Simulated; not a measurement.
# V2Mg2O6, PBE +U: a self-consistent calculation at fixed positions

Program: an electronic-structure code (development build), plane waves with its own PAW datasets. The cell matches entry 1527260 of the Crystallography Open Database, at 0.970 times its volume per atom.

## Input

Lengths are in Å, energies in eV and positions fractional. Keys for the starting density, mixing and convergence are left out.

```yaml
crystal:
  lattice:
    - [2.61852072, 4.95791732, 0.0]
    - [2.61852072, -4.95791732, 0.0]
    - [0.0, 0.0, -5.18557174]
  atoms:
    - { symbol: V, position: [0.3263, 0.6737, 0.0] }
    - { symbol: V, position: [0.6737, 0.3263, 0.0] }
    - { symbol: Mg, position: [0.1887, 0.8113, 0.5] }
    - { symbol: Mg, position: [0.8113, 0.1887, 0.5] }
    - { symbol: O, position: [0.5, 0.0, 0.752] }
    - { symbol: O, position: [0.0, 0.5, 0.248] }
    - { symbol: O, position: [0.5, 0.0, 0.248] }
    - { symbol: O, position: [0.0, 0.5, 0.752] }
    - { symbol: O, position: [0.0, 0.0, 0.5] }
    - { symbol: O, position: [0.5, 0.5, 0.0] }
kpoints:
  mp_grid: { grid: [4, 4, 4], shift: [0.5, 0.5, 0.5] }
magnetization:
  spin_polarized: true
scf:
  occupations: { method: cold, width: 0.1884 }
hamiltonian:
  pseudopotentials: { kind: paw }
  xc: pbe
  hubbard:
    projectors: all-electron-ortho-atomic
    sites: [{ species: V, l: d, u_eff: 2.07 }]
basis:
  ecutwfc: 420
```

## Result

- Free energy: -13080.4687 eV per cell, -1308.0469 eV per atom (its zero depends on the PAW datasets)
- Energy extrapolated to zero smearing: -13080.4678 eV per cell
- Valence electrons: 82
- k-points at the start of the run: 32 (the crystal's symmetry wasn't imposed)
- Spin: collinear
- Total spin moment of the cell: about -2.0 μB

Electrons near each atom are the smooth valence density's integral over a sphere (radii in Å: V 1.40, Mg 1.40, O 0.95). The spheres may overlap, only waves up to 11 Å⁻¹ are summed, and the values aren't ionic charges. The spin moments are the program's own, from other spheres that don't overlap.

| Atom | Electrons | Spin moment, μB |
|---|---|---|
| V 1 | 13.20 | -0.93 |
| V 2 | 13.20 | -0.93 |
| Mg 3 | 10.45 | 0.00 |
| Mg 4 | 10.45 | 0.00 |
| O 5 | 5.78 | 0.04 |
| O 6 | 5.78 | 0.04 |
| O 7 | 5.78 | 0.04 |
| O 8 | 5.78 | 0.04 |
| O 9 | 5.60 | 0.37 |
| O 10 | 5.82 | 0.10 |

Long-wave Fourier components of the smooth valence density, as the integral over the cell of the density times exp(-iG·r), in electrons:

| h k l | d, Å | Re | Im |
|---|---|---|---|
| 0 0 1 | 5.186 | 4.27 | 0.00 |
| 1 -1 0 | 4.958 | -35.1 | 0.00 |
| 0 1 0 | 4.631 | -3.00 | 0.00 |
| 1 0 0 | 4.631 | -3.00 | 0.00 |
| 0 1 1 | 3.454 | -23.7 | 0.00 |
| 0 1 -1 | 3.454 | -23.7 | 0.00 |
| 1 0 1 | 3.454 | -23.7 | 0.00 |
| 1 0 -1 | 3.454 | -23.7 | 0.00 |
| 1 -2 0 | 2.795 | 2.84 | 0.00 |
| 2 -1 0 | 2.795 | 2.84 | 0.00 |
| 1 1 0 | 2.619 | 19.7 | 0.00 |
| 0 0 2 | 2.593 | 19.7 | 0.00 |
| 2 -2 0 | 2.479 | 19.2 | 0.00 |
| 1 -2 1 | 2.461 | 18.3 | 0.00 |

This state isn't known to be the ground state.
